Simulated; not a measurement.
# Cu6Si6La3, a composed functional: a self-consistent calculation at fixed positions

Program: an electronic-structure code (development build), plane waves with its own PAW datasets. The cell is a slab in vacuum. It was generated, and needn't be a real material.

## Input

Lengths are in Å, energies in eV and positions fractional. Keys for the starting density, mixing and convergence are left out.

```yaml
crystal:
  lattice:
    - [4.094111, 0.0, 0.0]
    - [0.162835, 4.086947, 0.0]
    - [0.0, 0.0, 30.9195689]
  atoms:
    - { symbol: Cu, position: [0.83076, 0.675949, 0.3980102] }
    - { symbol: Cu, position: [0.345318, 0.169506, 0.56093029] }
    - { symbol: Cu, position: [0.867345, 0.693865, 0.72398882] }
    - { symbol: Cu, position: [0.338865, 0.19287, 0.39887012] }
    - { symbol: Cu, position: [0.84131, 0.672583, 0.56262007] }
    - { symbol: Cu, position: [0.346988, 0.160692, 0.72509319] }
    - { symbol: Si, position: [0.325744, 0.692473, 0.35562955] }
    - { symbol: Si, position: [0.857568, 0.192094, 0.51705842] }
    - { symbol: Si, position: [0.3535, 0.65537, 0.68191433] }
    - { symbol: Si, position: [0.307736, 0.693215, 0.27490681] }
    - { symbol: Si, position: [0.858213, 0.192133, 0.43993992] }
    - { symbol: Si, position: [0.354629, 0.647479, 0.60467083] }
    - { symbol: La, position: [0.832876, 0.195956, 0.31670679] }
    - { symbol: La, position: [0.3373, 0.668321, 0.48117189] }
    - { symbol: La, position: [0.86431, 0.174874, 0.64481346] }
kpoints:
  mp_grid: { grid: [5, 5, 1], shift: [0.5, 0.0, 0.0] }
magnetization:
  spin_polarized: false
scf:
  occupations: { method: fermi_dirac }
  lower_state_search: "off"
hamiltonian:
  pseudopotentials: { kind: paw }
  xc: { exchange: b88, correlation: none }
efield:
  axis: 3
  dipole_correction: true
  amplitude: 0.122
basis:
  ecutwfc: 420
```

## Result

- Free energy: -61888.2738 eV per cell, -4125.8849 eV per atom (its zero depends on the PAW datasets)
- Energy extrapolated to zero smearing: -61888.1602 eV per cell
- Valence electrons: 171
- k-points at the start of the run: 13
- Spin: not polarised

Electrons near each atom are the smooth valence density's integral over a sphere (radii in Å: Cu 1.40, Si 1.40, La 1.40). The spheres may overlap, only waves up to 11 Å⁻¹ are summed, and the values aren't ionic charges.

| Atom | Electrons |
|---|---|
| Cu 1 | 18.78 |
| Cu 2 | 18.75 |
| Cu 3 | 18.38 |
| Cu 4 | 18.79 |
| Cu 5 | 18.74 |
| Cu 6 | 18.36 |
| Si 7 | 3.56 |
| Si 8 | 3.61 |
| Si 9 | 3.63 |
| Si 10 | 3.09 |
| Si 11 | 3.65 |
| Si 12 | 3.63 |
| La 13 | 8.27 |
| La 14 | 8.33 |
| La 15 | 8.33 |

Long-wave Fourier components of the smooth valence density, as its integral over the cell times exp(-iG·r), in electrons:

| h k l | d, Å | Re | Im |
|---|---|---|---|
| 0 0 1 | 30.920 | -109 | 24.5 |
| 0 0 2 | 15.460 | 3.07 | -2.00 |
| 0 0 3 | 10.306 | 28.9 | -28.1 |
| 0 0 4 | 7.730 | -1.69 | 5.13 |
| 0 0 5 | 6.184 | 7.13 | 48.0 |
| 0 0 6 | 5.153 | -51.9 | -59.1 |
| 0 0 7 | 4.417 | 59.2 | 22.0 |
| 1 0 0 | 4.091 | 2.86 | 0.16 |
| 0 1 0 | 4.087 | 1.12 | -1.54 |
| 1 0 1 | 4.056 | 1.30 | 2.15 |
| 1 0 -1 | 4.056 | -1.71 | -1.76 |
| 0 1 1 | 4.052 | -0.31 | 4.79 |
| 0 1 -1 | 4.052 | 3.51 | -3.21 |
| 1 0 2 | 3.955 | -4.33 | -4.65 |

This state isn't known to be the ground state.
